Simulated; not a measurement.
# Cs4S8Si2, r2SCAN: a self-consistent calculation at fixed positions

Program: an electronic-structure code (development build), plane waves with its own PAW datasets. The cell is a slab in vacuum. It was generated, and needn't be a real material.

## Input

Lengths are in Å, energies in eV and positions fractional. Keys for the starting density, mixing and convergence are left out.

```yaml
crystal:
  lattice:
    - [9.148908, 0.0, 0.0]
    - [0.332962, 8.303485, 0.0]
    - [0.0, 0.0, 20.56687716]
  atoms:
    - { symbol: Cs, position: [0.268922, 0.510013, 0.48165866] }
    - { symbol: Cs, position: [0.15372, 0.94768, 0.62797052] }
    - { symbol: Cs, position: [0.300334, 0.035672, 0.37045064] }
    - { symbol: Cs, position: [0.814084, 0.853358, 0.44680824] }
    - { symbol: S, position: [0.98764, 0.579363, 0.57908465] }
    - { symbol: S, position: [0.458422, 0.866656, 0.53210421] }
    - { symbol: S, position: [0.028201, 0.21836, 0.46613755] }
    - { symbol: S, position: [0.427119, 0.253233, 0.61818133] }
    - { symbol: S, position: [0.863889, 0.242493, 0.62954936] }
    - { symbol: S, position: [0.766711, 0.017724, 0.60294238] }
    - { symbol: S, position: [0.598807, 0.206853, 0.47251738] }
    - { symbol: S, position: [0.690476, 0.441791, 0.49976444] }
    - { symbol: Si, position: [0.922979, 0.357493, 0.54891852] }
    - { symbol: Si, position: [0.543836, 0.096305, 0.5629139] }
kpoints:
  mp_grid: { grid: [2, 2, 1], shift: [0.5, 0.5, 0.0] }
magnetization:
  spin_polarized: false
scf:
  occupations: { method: fermi_dirac }
hamiltonian:
  pseudopotentials: { kind: paw }
  xc: r2scan
basis:
  ecutwfc: 500
efield:
  axis: 3
  dipole_correction: true
```

## Result

- Free energy: -31280.0938 eV per cell, -2234.2924 eV per atom (its zero depends on the PAW datasets)
- Energy extrapolated to zero smearing: -31280.0909 eV per cell
- Valence electrons: 92
- k-points at the start of the run: 2
- Spin: not polarised

Electrons near each atom are the smooth valence density's integral over a sphere (radii in Å: Cs 1.40, S 1.32, Si 1.40). The spheres may overlap, only waves up to 11 Å⁻¹ are summed, and the values aren't ionic charges.

| Atom | Electrons |
|---|---|
| Cs 1 | 6.68 |
| Cs 2 | 6.68 |
| Cs 3 | 6.66 |
| Cs 4 | 6.67 |
| S 5 | 5.41 |
| S 6 | 5.32 |
| S 7 | 5.30 |
| S 8 | 5.43 |
| S 9 | 5.51 |
| S 10 | 5.35 |
| S 11 | 5.42 |
| S 12 | 5.22 |
| Si 13 | 3.97 |
| Si 14 | 4.04 |

Long-wave Fourier components of the smooth valence density, as its integral over the cell times exp(-iG·r), in electrons:

| h k l | d, Å | Re | Im |
|---|---|---|---|
| 0 0 1 | 20.567 | -78.1 | 12.7 |
| 0 0 2 | 10.283 | 45.3 | -17.4 |
| 1 0 0 | 9.142 | 2.04 | 2.06 |
| 1 0 1 | 8.354 | -5.03 | 0.29 |
| 1 0 -1 | 8.354 | 3.27 | -7.89 |
| 0 1 0 | 8.303 | 13.7 | -15.0 |
| 0 1 1 | 7.700 | -3.96 | 12.7 |
| 0 1 -1 | 7.700 | -12.5 | 11.0 |
| 0 0 3 | 6.856 | -12.7 | 11.6 |
| 1 0 2 | 6.832 | 3.37 | 2.35 |
| 1 0 -2 | 6.832 | -7.15 | 11.9 |
| 0 1 2 | 6.460 | -9.44 | -5.90 |
| 0 1 -2 | 6.460 | 1.28 | -3.65 |
| 1 1 0 | 6.273 | -1.73 | 1.75 |

This state isn't known to be the ground state.
